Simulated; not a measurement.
# S4Ni6Bi4, PBE: a self-consistent calculation at fixed positions

Program: an electronic-structure code (development build), plane waves with its own PAW datasets. The cell is a known structure type with other elements put in, then strained and with its atoms displaced. It was generated, and needn't be a real material.

## Input

Lengths are in Å, energies in eV and positions fractional. Keys for the starting density, mixing and convergence are left out.

```yaml
crystal:
  lattice:
    - [5.644619, 3.845572, -0.017549]
    - [5.655013, -3.85982, 0.023791]
    - [-0.061559, -3.822824, -5.693499]
  atoms:
    - { symbol: S, position: [0.520333, 0.78802, 0.196231] }
    - { symbol: S, position: [0.062655, 0.684357, 0.81335] }
    - { symbol: S, position: [0.482867, 0.242171, 0.834171] }
    - { symbol: S, position: [0.932119, 0.298392, 0.175898] }
    - { symbol: Ni, position: [0.011512, 0.017399, 0.452296] }
    - { symbol: Ni, position: [0.488169, 0.477738, 0.516495] }
    - { symbol: Bi, position: [0.527054, 0.226562, 0.295463] }
    - { symbol: Bi, position: [0.480302, 0.802983, 0.656526] }
    - { symbol: Ni, position: [0.220139, 0.073584, 0.199327] }
    - { symbol: Ni, position: [0.761561, 0.979494, 0.809067] }
    - { symbol: Bi, position: [0.983707, 0.26668, 0.717643] }
    - { symbol: Bi, position: [0.003955, 0.757451, 0.250978] }
    - { symbol: Ni, position: [0.765265, 0.706544, 0.530575] }
    - { symbol: Ni, position: [0.133215, 0.3405, 0.478207] }
kpoints:
  mp_grid: { grid: [3, 3, 3], shift: [0.0, 0.5, 0.5] }
magnetization:
  spin_polarized: false
scf:
  occupations: { method: gaussian, width: 0.2028 }
  lower_state_search: "off"
hamiltonian:
  pseudopotentials: { kind: paw }
  xc: pbe
basis:
  ecutwfc: 420
```

## Result

- Free energy: -88232.7387 eV per cell, -6302.3385 eV per atom (its zero depends on the PAW datasets)
- Energy extrapolated to zero smearing: -88232.6893 eV per cell
- Valence electrons: 192
- k-points at the start of the run: 14
- Spin: not polarised

Electrons near each atom are the smooth valence density's integral over a sphere (radii in Å: S 1.32, Ni 1.38, Bi 1.40). The spheres may overlap, only waves up to 11 Å⁻¹ are summed, and the values aren't ionic charges.

| Atom | Electrons |
|---|---|
| S 1 | 5.39 |
| S 2 | 5.32 |
| S 3 | 5.35 |
| S 4 | 5.95 |
| Ni 5 | 18.15 |
| Ni 6 | 17.67 |
| Bi 7 | 12.82 |
| Bi 8 | 13.02 |
| Ni 9 | 18.30 |
| Ni 10 | 17.87 |
| Bi 11 | 13.04 |
| Bi 12 | 12.98 |
| Ni 13 | 18.30 |
| Ni 14 | 18.11 |

Long-wave Fourier components of the smooth valence density, as its integral over the cell times exp(-iG·r), in electrons:

| h k l | d, Å | Re | Im |
|---|---|---|---|
| 0 0 1 | 5.714 | -58.3 | -4.57 |
| 1 1 0 | 5.649 | -8.92 | -3.98 |
| 0 1 0 | 5.604 | 20.8 | -8.10 |
| 1 0 0 | 5.561 | 16.4 | 3.70 |
| 1 0 -1 | 5.552 | 26.3 | 7.27 |
| 0 1 1 | 5.529 | 10.0 | -7.61 |
| 1 1 -1 | 4.042 | 3.83 | 13.6 |
| 1 1 1 | 3.993 | -5.06 | 7.58 |
| 1 -1 -1 | 3.853 | 4.68 | -2.34 |
| 0 1 -1 | 3.292 | 28.6 | 4.68 |
| 1 0 1 | 3.270 | -30.6 | -7.66 |
| 1 0 -2 | 3.265 | 8.01 | -10.8 |
| 1 2 0 | 3.261 | -1.55 | -8.47 |
| 0 1 2 | 3.247 | -21.9 | 14.1 |

This state isn't known to be the ground state.
